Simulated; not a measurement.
# TlSe2Pt2, PBE: a self-consistent calculation at fixed positions

Program: an electronic-structure code (development build), plane waves with its own PAW datasets. The cell is a known structure type with other elements put in, then strained and with its atoms displaced. It was generated, and needn't be a real material.

## Input

Lengths are in Å, energies in eV and positions fractional. Keys for the starting density, mixing and convergence are left out.

```yaml
crystal:
  lattice:
    - [0.01571, 4.064277, -0.044442]
    - [3.937792, 0.01571, -0.022012]
    - [2.015359, 2.117942, -7.11964]
  atoms:
    - { symbol: Tl, position: [0.064467, 0.042667, 0.970819] }
    - { symbol: Se, position: [0.436793, 0.303191, 0.297033] }
    - { symbol: Se, position: [0.617606, 0.613839, 0.741459] }
    - { symbol: Pt, position: [0.751582, 0.231836, 0.509052] }
    - { symbol: Pt, position: [0.256338, 0.752683, 0.457455] }
kpoints:
  mp_grid: { grid: [5, 5, 3], shift: [0.0, 0.0, 0.5] }
magnetization:
  spin_polarized: false
scf:
  occupations: { method: fermi_dirac }
  lower_state_search: "off"
hamiltonian:
  pseudopotentials: { kind: paw }
  xc: pbe
basis:
  ecutwfc: 420
```

## Result

- Free energy: -47427.7928 eV per cell, -9485.5586 eV per atom (its zero depends on the PAW datasets)
- Energy extrapolated to zero smearing: -47427.7207 eV per cell
- Valence electrons: 81
- k-points at the start of the run: 38
- Spin: not polarised

Electrons near each atom are the smooth valence density's integral over a sphere (radii in Å: Tl 1.40, Se 1.40, Pt 1.40). The spheres may overlap, only waves up to 11 Å⁻¹ are summed, and the values aren't ionic charges.

| Atom | Electrons |
|---|---|
| Tl 1 | 11.16 |
| Se 2 | 15.60 |
| Se 3 | 15.00 |
| Pt 4 | 17.13 |
| Pt 5 | 17.23 |

Long-wave Fourier components of the smooth valence density, as its integral over the cell times exp(-iG·r), in electrons:

| h k l | d, Å | Re | Im |
|---|---|---|---|
| 0 0 1 | 7.085 | -25.9 | -0.68 |
| 1 0 1 | 3.929 | -4.55 | 0.48 |
| 1 0 0 | 3.884 | -13.1 | 0.22 |
| 0 1 1 | 3.804 | -6.60 | -2.89 |
| 0 1 0 | 3.783 | -3.47 | -5.60 |
| 0 0 2 | 3.542 | 8.69 | 13.2 |
| 1 0 2 | 3.114 | 33.6 | -7.59 |
| 1 0 -1 | 3.048 | 24.4 | -5.09 |
| 0 1 2 | 3.041 | 19.2 | -0.46 |
| 0 1 -1 | 3.008 | 19.6 | 4.65 |
| 1 1 1 | 2.839 | 5.86 | -6.33 |
| 1 -1 0 | 2.817 | 3.36 | -7.41 |
| 1 1 2 | 2.656 | 16.6 | 3.60 |
| 1 -1 1 | 2.624 | 15.1 | 6.59 |

This state isn't known to be the ground state.
